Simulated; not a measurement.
# O4S2Sc4, PBE: a self-consistent calculation at fixed positions

Program: an electronic-structure code (development build), plane waves with its own PAW datasets. The cell is strained, with displaced atoms. It was generated, and needn't be a real material.

## Input

Lengths are in Å, energies in eV and positions fractional. Keys for the starting density, mixing and convergence are left out.

```yaml
crystal:
  lattice:
    - [1.747533, 3.05368, 0.024755]
    - [-1.767909, 3.065445, 0.007527]
    - [0.061277, 0.066295, 12.263341]
  atoms:
    - { symbol: O, position: [0.331319, 0.343376, 0.062358] }
    - { symbol: O, position: [0.655916, 0.714942, 0.559742] }
    - { symbol: O, position: [0.315191, 0.323287, 0.429928] }
    - { symbol: O, position: [0.684157, 0.615658, 0.926843] }
    - { symbol: S, position: [0.008004, 0.99201, 0.248027] }
    - { symbol: S, position: [0.04953, 0.029622, 0.746662] }
    - { symbol: Sc, position: [0.327499, 0.351838, 0.896276] }
    - { symbol: Sc, position: [0.622196, 0.657233, 0.396454] }
    - { symbol: Sc, position: [0.328689, 0.323211, 0.605982] }
    - { symbol: Sc, position: [0.684341, 0.63067, 0.108656] }
kpoints:
  mp_grid: { grid: [6, 6, 2], shift: [0.0, 0.5, 0.0] }
magnetization:
  spin_polarized: false
scf:
  occupations: { method: fermi_dirac }
  lower_state_search: "off"
hamiltonian:
  pseudopotentials: { kind: paw }
  xc: pbe
basis:
  ecutwfc: 420
```

## Result

- Free energy: -12636.5610 eV per cell, -1263.6561 eV per atom (its zero depends on the PAW datasets)
- Energy extrapolated to zero smearing: -12636.5610 eV per cell
- Valence electrons: 80
- k-points at the start of the run: 36
- Spin: not polarised

Electrons near each atom are the smooth valence density's integral over a sphere (radii in Å: O 0.95, S 1.32, Sc 1.40). The spheres may overlap, only waves up to 11 Å⁻¹ are summed, and the values aren't ionic charges.

| Atom | Electrons |
|---|---|
| O 1 | 5.78 |
| O 2 | 5.79 |
| O 3 | 5.78 |
| O 4 | 5.79 |
| S 5 | 5.50 |
| S 6 | 5.51 |
| Sc 7 | 10.16 |
| Sc 8 | 10.08 |
| Sc 9 | 10.01 |
| Sc 10 | 9.90 |

Long-wave Fourier components of the smooth valence density, as the integral over the cell of the density times exp(-iG·r), in electrons:

| h k l | d, Å | Re | Im |
|---|---|---|---|
| 0 0 1 | 12.262 | -0.26 | -0.11 |
| 0 0 2 | 6.131 | 14.0 | 0.47 |
| 0 0 3 | 4.088 | -0.80 | 0.13 |
| 0 0 4 | 3.066 | -18.7 | 1.26 |
| 1 1 0 | 3.059 | -14.7 | -2.63 |
| 0 1 0 | 3.057 | -18.2 | -1.65 |
| 1 0 0 | 3.039 | -16.4 | -2.20 |
| 1 1 1 | 2.976 | -4.45 | -0.95 |
| 0 1 -1 | 2.969 | -11.1 | -2.14 |
| 0 1 1 | 2.964 | 3.06 | -0.74 |
| 1 1 -1 | 2.961 | 8.58 | 2.37 |
| 1 0 1 | 2.960 | 9.12 | 1.72 |
| 1 0 -1 | 2.940 | -5.19 | 0.81 |
| 1 1 2 | 2.749 | -11.6 | 3.23 |

This state isn't known to be the ground state.
